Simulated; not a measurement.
# Ba2CaWH6, a composed functional: a self-consistent calculation at fixed positions

Program: an electronic-structure code (development build), plane waves with its own PAW datasets. The cell is a known structure type with other elements put in, at an estimated volume. It was generated, and needn't be a real material.

## Input

Lengths are in Å, energies in eV and positions fractional. Keys for the starting density, mixing and convergence are left out.

```yaml
crystal:
  lattice:
    - [0.0, 4.150347, 4.150347]
    - [4.150347, 0.0, 4.150347]
    - [4.150347, 4.150347, 0.0]
  atoms:
    - { symbol: Ba, position: [0.25, 0.25, 0.25] }
    - { symbol: Ba, position: [0.75, 0.75, 0.75] }
    - { symbol: Ca, position: [0.0, 0.0, 0.0] }
    - { symbol: W, position: [0.5, 0.5, 0.5] }
    - { symbol: H, position: [0.72814, 0.27186, 0.27186] }
    - { symbol: H, position: [0.27186, 0.72814, 0.27186] }
    - { symbol: H, position: [0.27186, 0.72814, 0.72814] }
    - { symbol: H, position: [0.72814, 0.27186, 0.72814] }
    - { symbol: H, position: [0.27186, 0.27186, 0.72814] }
    - { symbol: H, position: [0.72814, 0.72814, 0.27186] }
kpoints:
  mp_grid: { grid: [2, 2, 2], shift: [0, 0, 0] }
magnetization:
  spin_polarized: false
scf:
  occupations: { method: fermi_dirac }
hamiltonian:
  pseudopotentials: { kind: paw }
  xc: { exchange: pbesol, correlation: pbesol, exx: { coeff: 0.179 } }
basis:
  ecutwfc: 420
```

## Result

The hybrid ran on the mesh above. Its free energy and density were then corrected to a 4×4×4 mesh, by adding the change that a PBEsol run showed between the two meshes.

- Free energy: -23942.8010 eV per cell, -2394.2801 eV per atom (its zero depends on the PAW datasets)
- Valence electrons: 50
- k-points at the start of the run: 3
- Spin: not polarised

Electrons near each atom are the smooth valence density's integral over a sphere (radii in Å: Ba 1.40, Ca 1.40, W 1.40, H 0.66). The spheres may overlap, only waves up to 11 Å⁻¹ are summed, and the values aren't ionic charges.

| Atom | Electrons |
|---|---|
| Ba 1 | 7.40 |
| Ba 2 | 7.40 |
| Ca 3 | 8.48 |
| W 4 | 12.51 |
| H 5 | 0.66 |
| H 6 | 0.66 |
| H 7 | 0.66 |
| H 8 | 0.66 |
| H 9 | 0.66 |
| H 10 | 0.66 |

Long-wave Fourier components of the smooth valence density, as its integral over the cell times exp(-iG·r), in electrons:

| h k l | d, Å | Re | Im |
|---|---|---|---|
| 0 0 1 | 4.792 | -4.13 | 0.00 |
| 0 1 0 | 4.792 | -4.13 | 0.00 |
| 1 0 0 | 4.792 | -4.13 | 0.00 |
| 1 1 1 | 4.792 | -4.13 | 0.00 |
| 0 1 1 | 4.150 | 7.73 | 0.00 |
| 1 0 1 | 4.150 | 7.73 | 0.00 |
| 1 1 0 | 4.150 | 7.73 | 0.00 |
| 1 2 1 | 2.935 | 17.8 | 0.00 |
| 2 1 1 | 2.935 | 17.8 | 0.00 |
| 0 1 -1 | 2.935 | 17.8 | 0.00 |
| 1 0 -1 | 2.935 | 17.8 | 0.00 |
| 1 1 2 | 2.935 | 17.8 | 0.00 |
| 1 -1 0 | 2.935 | 17.8 | 0.00 |
| 0 1 2 | 2.503 | -0.72 | 0.00 |

This state isn't known to be the ground state.
